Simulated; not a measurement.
# O2I4, r2SCAN: a self-consistent calculation at fixed positions

Program: an electronic-structure code (development build), plane waves with its own PAW datasets. The cell is a known structure type with other elements put in, then strained and with its atoms displaced. It was generated, and needn't be a real material.

## Input

Lengths are in Å, energies in eV and positions fractional. Keys for the starting density, mixing and convergence are left out.

```yaml
crystal:
  lattice:
    - [2.028777, 3.634975, 0.013903]
    - [-1.971407, 3.601852, 0.043927]
    - [-0.101816, 0.113227, 13.986565]
  atoms:
    - { symbol: O, position: [0.030141, 0.937637, 0.259246] }
    - { symbol: O, position: [0.990271, 0.962114, 0.763518] }
    - { symbol: I, position: [0.220344, 0.427127, 0.395222] }
    - { symbol: I, position: [0.587285, 0.702678, 0.883784] }
    - { symbol: I, position: [0.293309, 0.351876, 0.126183] }
    - { symbol: I, position: [0.638998, 0.715478, 0.606553] }
kpoints:
  mp_grid: { grid: [5, 5, 2], shift: [0.5, 0.5, 0.0] }
magnetization:
  spin_polarized: false
scf:
  occupations: { method: gaussian, width: 0.2039 }
  lower_state_search: "off"
hamiltonian:
  pseudopotentials: { kind: paw }
  xc: r2scan
basis:
  ecutwfc: 500
```

## Result

- Free energy: -31236.7941 eV per cell, -5206.1323 eV per atom (its zero depends on the PAW datasets)
- Energy extrapolated to zero smearing: -31236.6901 eV per cell
- Valence electrons: 80
- k-points at the start of the run: 26
- Spin: not polarised

Electrons near each atom are the smooth valence density's integral over a sphere (radii in Å: O 0.95, I 1.40). The spheres may overlap, only waves up to 11 Å⁻¹ are summed, and the values aren't ionic charges.

| Atom | Electrons |
|---|---|
| O 1 | 5.20 |
| O 2 | 5.18 |
| I 3 | 14.78 |
| I 4 | 14.76 |
| I 5 | 14.79 |
| I 6 | 14.82 |

Long-wave Fourier components of the smooth valence density, as its integral over the cell times exp(-iG·r), in electrons:

| h k l | d, Å | Re | Im |
|---|---|---|---|
| 0 0 1 | 13.984 | -1.97 | -0.61 |
| 0 0 2 | 6.992 | -2.62 | 1.38 |
| 0 0 3 | 4.661 | -6.84 | 1.54 |
| 1 1 0 | 3.618 | -14.5 | 0.41 |
| 1 0 0 | 3.525 | -8.50 | -7.95 |
| 1 1 1 | 3.516 | 28.1 | 0.90 |
| 0 0 4 | 3.496 | -33.1 | 0.54 |
| 1 1 -1 | 3.489 | -20.1 | -4.70 |
| 0 1 0 | 3.476 | -13.5 | 10.6 |
| 1 0 -1 | 3.422 | 19.4 | 8.50 |
| 1 0 1 | 3.414 | -29.5 | -10.9 |
| 0 1 1 | 3.390 | -19.5 | 4.22 |
| 0 1 -1 | 3.357 | 24.8 | -10.2 |
| 1 1 2 | 3.235 | -10.0 | 2.03 |

This state isn't known to be the ground state.
